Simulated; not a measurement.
# Rh4Ho4, PBE: a self-consistent calculation at fixed positions

Program: an electronic-structure code (development build), plane waves with its own PAW datasets. The cell is strained, with displaced atoms. It was generated, and needn't be a real material.

## Input

Lengths are in Å, energies in eV and positions fractional. Keys for the starting density, mixing and convergence are left out.

```yaml
crystal:
  lattice:
    - [3.419554, -0.040107, -3.459924]
    - [-0.028657, 6.924994, 0.051558]
    - [3.312105, 0.01145, 3.352475]
  atoms:
    - { symbol: Rh, position: [0.992306, 0.259086, 0.502565], spin: 1.0 }
    - { symbol: Rh, position: [0.005934, 0.758449, 0.502147], spin: 1.0 }
    - { symbol: Rh, position: [0.505204, 0.254393, 0.010017], spin: 1.0 }
    - { symbol: Rh, position: [0.506945, 0.756813, 0.988267], spin: 1.0 }
    - { symbol: Ho, position: [0.021298, 0.00406, 0.988962], spin: 4.0 }
    - { symbol: Ho, position: [0.991045, 0.503929, 0.015123], spin: 4.0 }
    - { symbol: Ho, position: [0.513267, 0.993854, 0.501488], spin: 4.0 }
    - { symbol: Ho, position: [0.492351, 0.498183, 0.504367], spin: 4.0 }
kpoints:
  mp_grid: { grid: [4, 3, 4], shift: [0.5, 0.0, 0.0] }
magnetization:
  spin_polarized: true
scf:
  occupations: { method: fermi_dirac, width: 0.0719 }
hamiltonian:
  pseudopotentials: { kind: paw }
  xc: pbe
basis:
  ecutwfc: 420
```

## Result

- Free energy: -70894.3641 eV per cell, -8861.7955 eV per atom (its zero depends on the PAW datasets)
- Energy extrapolated to zero smearing: -70894.2680 eV per cell
- Valence electrons: 152
- k-points at the start of the run: 24
- Spin: collinear
- Total spin moment of the cell: about 15.2 μB

Electrons near each atom are the smooth valence density's integral over a sphere (radii in Å: Rh 1.40, Ho 1.40). The spheres may overlap, only waves up to 11 Å⁻¹ are summed, and the values aren't ionic charges. The spin moments are the program's own, from other spheres that don't overlap.

| Atom | Electrons | Spin moment, μB |
|---|---|---|
| Rh 1 | 16.22 | 0.04 |
| Rh 2 | 16.23 | 0.04 |
| Rh 3 | 16.22 | 0.03 |
| Rh 4 | 16.23 | 0.03 |
| Ho 5 | 18.99 | 3.74 |
| Ho 6 | 18.98 | 3.74 |
| Ho 7 | 18.99 | 3.74 |
| Ho 8 | 18.98 | 3.74 |

Long-wave Fourier components of the smooth valence density, as its integral over the cell times exp(-iG·r), in electrons:

| h k l | d, Å | Re | Im |
|---|---|---|---|
| 0 1 0 | 6.924 | 0.16 | 0.49 |
| 1 0 0 | 4.864 | -0.11 | 0.52 |
| 0 0 1 | 4.712 | -0.17 | 0.76 |
| 1 -1 0 | 4.011 | -1.16 | -0.56 |
| 1 1 0 | 3.950 | 0.51 | -1.39 |
| 0 1 1 | 3.904 | -1.38 | 1.90 |
| 0 1 -1 | 3.887 | 1.94 | -2.81 |
| 0 2 0 | 3.462 | 11.2 | 4.36 |
| 1 0 -1 | 3.405 | 10.7 | -0.18 |
| 1 0 1 | 3.365 | 11.1 | -1.56 |
| 1 -1 -1 | 3.073 | 2.41 | -7.18 |
| 1 1 -1 | 3.038 | -2.89 | -6.29 |
| 1 -1 1 | 3.036 | -0.71 | -2.20 |
| 1 1 1 | 3.017 | 0.30 | -1.55 |

This state isn't known to be the ground state. An open f shell has many self-consistent states, and a run often ends in a higher one.
